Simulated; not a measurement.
# K2Nd2S4, LDA +U: a self-consistent calculation at fixed positions

Program: an electronic-structure code (development build), plane waves with its own PAW datasets. The cell is a slab in vacuum. It was generated, and needn't be a real material.

## Input

Lengths are in Å, energies in eV and positions fractional. Keys for the starting density, mixing and convergence are left out.

```yaml
crystal:
  lattice:
    - [4.303229, 0.0, 0.0]
    - [-2.175772, 3.710161, 0.0]
    - [0.0, 0.0, 25.858272]
  atoms:
    - { symbol: K, position: [0.627203, 0.190151, 0.238091] }
    - { symbol: K, position: [0.35974, 0.726606, 0.543607] }
    - { symbol: Nd, position: [0.423607, 0.61776, 0.099812], spin: 3.0 }
    - { symbol: Nd, position: [0.024487, 0.804564, 0.383325], spin: -3.0 }
    - { symbol: S, position: [0.057254, 0.911186, 0.162208] }
    - { symbol: S, position: [0.712238, 0.26088, 0.468758] }
    - { symbol: S, position: [0.791258, 0.409264, 0.035606] }
    - { symbol: S, position: [0.437686, 0.546711, 0.321131] }
kpoints:
  mp_grid: { grid: [5, 5, 1], shift: [0.0, 0.0, 0.0] }
magnetization:
  spin_polarized: true
scf:
  occupations: { method: fermi_dirac }
hamiltonian:
  pseudopotentials: { kind: paw }
  xc: lda
  hubbard:
    projectors: all-electron-ortho-atomic
    sites: [{ species: Nd, l: f, u_eff: 4.21 }]
basis:
  ecutwfc: 420
```

## Result

- Free energy: -20767.2831 eV per cell, -2595.9104 eV per atom (its zero depends on the PAW datasets)
- Energy extrapolated to zero smearing: -20767.1981 eV per cell
- Valence electrons: 70
- k-points at the start of the run: 13
- Spin: collinear
- Total spin moment of the cell: about -0.2 μB

Electrons near each atom are the smooth valence density's integral over a sphere (radii in Å: K 1.40, Nd 1.40, S 1.32). The spheres may overlap, only waves up to 11 Å⁻¹ are summed, and the values aren't ionic charges. The spin moments are the program's own, from other spheres that don't overlap.

| Atom | Electrons | Spin moment, μB |
|---|---|---|
| K 1 | 7.86 | 0.00 |
| K 2 | 7.85 | 0.00 |
| Nd 3 | 11.36 | 3.01 |
| Nd 4 | 11.37 | -3.19 |
| S 5 | 5.28 | -0.03 |
| S 6 | 5.18 | 0.03 |
| S 7 | 5.14 | -0.03 |
| S 8 | 5.28 | 0.04 |

Long-wave Fourier components of the smooth valence density, as the integral over the cell of the density times exp(-iG·r), in electrons:

| h k l | d, Å | Re | Im |
|---|---|---|---|
| 0 0 1 | 25.858 | -6.37 | -36.8 |
| 0 0 2 | 12.929 | 8.82 | -5.95 |
| 0 0 3 | 8.619 | -4.45 | -13.7 |
| 0 0 4 | 6.465 | -6.56 | -9.94 |
| 0 0 5 | 5.172 | -2.95 | 4.59 |
| 0 0 6 | 4.310 | -6.04 | -10.3 |
| 1 -1 0 | 3.733 | -6.24 | -2.44 |
| 1 0 0 | 3.712 | -6.97 | -0.95 |
| 0 1 0 | 3.710 | -5.65 | 10.9 |
| 1 -1 1 | 3.695 | -0.21 | 2.47 |
| 1 -1 -1 | 3.695 | 10.9 | 5.29 |
| 0 0 7 | 3.694 | -5.31 | 12.4 |
| 1 0 1 | 3.674 | -1.82 | 4.47 |
| 1 0 -1 | 3.674 | -5.09 | 0.41 |

This state isn't known to be the ground state. An open f shell has many self-consistent states, and a run often ends in a higher one.
